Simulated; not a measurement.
# FeAlF5, PBE +U: a self-consistent calculation at fixed positions

Program: an electronic-structure code (development build), plane waves with its own PAW datasets. The cell is strained, with displaced atoms. It was generated, and needn't be a real material.

## Input

Lengths are in Å, energies in eV and positions fractional. Keys for the starting density, mixing and convergence are left out.

```yaml
crystal:
  lattice:
    - [0.003486, 0.007643, 3.605535]
    - [3.775621, -3.117022, 1.799743]
    - [3.768985, 3.113249, -1.792464]
  atoms:
    - { symbol: Fe, position: [0.991872, 0.010191, 0.007938] }
    - { symbol: Al, position: [0.980679, 0.508449, 0.486084] }
    - { symbol: F, position: [0.991218, 0.732824, 0.745004] }
    - { symbol: F, position: [0.987694, 0.236991, 0.261954] }
    - { symbol: F, position: [0.488998, 0.509168, 0.480343] }
    - { symbol: F, position: [0.703301, 0.791176, 0.197444] }
    - { symbol: F, position: [0.304802, 0.210791, 0.793201] }
kpoints:
  mp_grid: { grid: [6, 4, 4], shift: [0.0, 0.5, 0.5] }
magnetization:
  spin_polarized: true
scf:
  occupations: { method: gaussian, width: 0.1136 }
hamiltonian:
  pseudopotentials: { kind: paw }
  xc: pbe
  hubbard:
    projectors: all-electron-ortho-atomic
    sites: [{ species: Fe, l: d, u_eff: 1.07 }]
basis:
  ecutwfc: 420
```

## Result

- Free energy: -9065.2673 eV per cell, -1295.0382 eV per atom (its zero depends on the PAW datasets)
- Energy extrapolated to zero smearing: -9065.2673 eV per cell
- Valence electrons: 54
- k-points at the start of the run: 48
- Spin: collinear
- Total spin moment of the cell: about 4.0 μB

Electrons near each atom are the smooth valence density's integral over a sphere (radii in Å: Fe 1.40, Al 1.40, F 0.96). The spheres may overlap, only waves up to 11 Å⁻¹ are summed, and the values aren't ionic charges. The spin moments are the program's own, from other spheres that don't overlap.

| Atom | Electrons | Spin moment, μB |
|---|---|---|
| Fe 1 | 15.41 | 3.22 |
| Al 2 | 4.33 | 0.00 |
| F 3 | 6.76 | 0.04 |
| F 4 | 6.80 | 0.07 |
| F 5 | 6.83 | 0.00 |
| F 6 | 6.78 | 0.05 |
| F 7 | 6.75 | 0.05 |

Eigenvalues of the Hubbard occupation matrices (spin up; spin down):

- Fe 1 3d: 0.98 1.00 1.00 1.00 1.00; 0.04 0.05 0.06 0.12 0.98

Long-wave Fourier components of the smooth valence density, as its integral over the cell times exp(-iG·r), in electrons:

| h k l | d, Å | Re | Im |
|---|---|---|---|
| 0 1 0 | 4.810 | 8.81 | -0.43 |
| 0 0 1 | 4.805 | 8.94 | -1.40 |
| 0 1 1 | 3.772 | 19.2 | -1.63 |
| 1 1 0 | 3.256 | 5.51 | 0.24 |
| 1 0 -1 | 3.251 | 4.72 | 1.39 |
| 1 0 0 | 3.127 | 14.0 | 1.09 |
| 0 1 -1 | 3.119 | 18.9 | 0.40 |
| 1 1 -1 | 3.116 | 14.7 | 3.25 |
| 1 1 1 | 2.409 | -7.58 | -2.58 |
| 1 -1 -1 | 2.406 | -6.94 | 1.86 |
| 0 2 0 | 2.405 | -3.11 | -3.54 |
| 1 2 0 | 2.405 | -5.77 | -2.91 |
| 0 0 2 | 2.402 | -2.80 | 0.14 |
| 1 0 -2 | 2.400 | -6.83 | 1.55 |

This state isn't known to be the ground state.
